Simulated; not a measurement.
# IAs4O6K, r2SCAN: a self-consistent calculation at fixed positions

Program: an electronic-structure code (development build), plane waves with its own PAW datasets. The cell is strained, with displaced atoms. It was generated, and needn't be a real material.

## Input

Lengths are in Å, energies in eV and positions fractional. Keys for the starting density, mixing and convergence are left out.

```yaml
crystal:
  lattice:
    - [2.616595, 4.520246, 0.016246]
    - [-2.560405, 4.487805, 0.022647]
    - [-0.011113, 0.038987, 9.023913]
  atoms:
    - { symbol: I, position: [0.99153, 0.971255, 0.006972] }
    - { symbol: As, position: [0.286244, 0.354928, 0.202436] }
    - { symbol: As, position: [0.660724, 0.682475, 0.204526] }
    - { symbol: As, position: [0.32477, 0.346221, 0.786809] }
    - { symbol: As, position: [0.674125, 0.646305, 0.785796] }
    - { symbol: O, position: [0.481947, 0.511925, 0.329348] }
    - { symbol: O, position: [0.499861, 0.995966, 0.324999] }
    - { symbol: O, position: [0.991234, 0.513975, 0.316144] }
    - { symbol: O, position: [0.00423, 0.479379, 0.688725] }
    - { symbol: O, position: [0.509285, 0.008226, 0.678238] }
    - { symbol: O, position: [0.496652, 0.502414, 0.682754] }
    - { symbol: K, position: [0.972774, 0.015034, 0.502692] }
kpoints:
  mp_grid: { grid: [4, 4, 2], shift: [0.0, 0.5, 0.0] }
magnetization:
  spin_polarized: false
scf:
  occupations: { method: fermi_dirac }
  lower_state_search: "off"
hamiltonian:
  pseudopotentials: { kind: paw }
  xc: r2scan
basis:
  ecutwfc: 500
```

## Result

- Free energy: -31939.6841 eV per cell, -2661.6403 eV per atom (its zero depends on the PAW datasets)
- Energy extrapolated to zero smearing: -31939.6841 eV per cell
- Valence electrons: 122
- k-points at the start of the run: 16
- Spin: not polarised

Electrons near each atom are the smooth valence density's integral over a sphere (radii in Å: I 1.40, As 1.40, O 0.95, K 1.40). The spheres may overlap, only waves up to 11 Å⁻¹ are summed, and the values aren't ionic charges.

| Atom | Electrons |
|---|---|
| I 1 | 15.14 |
| As 2 | 14.90 |
| As 3 | 14.94 |
| As 4 | 15.53 |
| As 5 | 15.33 |
| O 6 | 5.65 |
| O 7 | 5.75 |
| O 8 | 5.90 |
| O 9 | 5.95 |
| O 10 | 5.78 |
| O 11 | 5.91 |
| K 12 | 7.80 |

Long-wave Fourier components of the smooth valence density, as the integral over the cell of the density times exp(-iG·r), in electrons:

| h k l | d, Å | Re | Im |
|---|---|---|---|
| 0 0 1 | 9.024 | 7.25 | 0.15 |
| 1 0 0 | 4.513 | -11.2 | 0.00 |
| 0 0 2 | 4.512 | -41.6 | -3.08 |
| 1 1 0 | 4.504 | -16.3 | 2.90 |
| 0 1 0 | 4.464 | -17.4 | 2.97 |
| 1 1 1 | 4.044 | 3.33 | 4.71 |
| 1 0 1 | 4.040 | 4.85 | -3.34 |
| 1 0 -1 | 4.033 | 8.10 | 1.55 |
| 1 1 -1 | 4.016 | 3.54 | -0.36 |
| 0 1 1 | 4.012 | 6.77 | 0.44 |
| 0 1 -1 | 3.991 | -0.09 | 5.33 |
| 1 1 2 | 3.201 | 40.4 | 5.28 |
| 1 0 2 | 3.194 | 35.0 | 1.11 |
| 1 0 -2 | 3.187 | 35.7 | 3.83 |

This state isn't known to be the ground state.
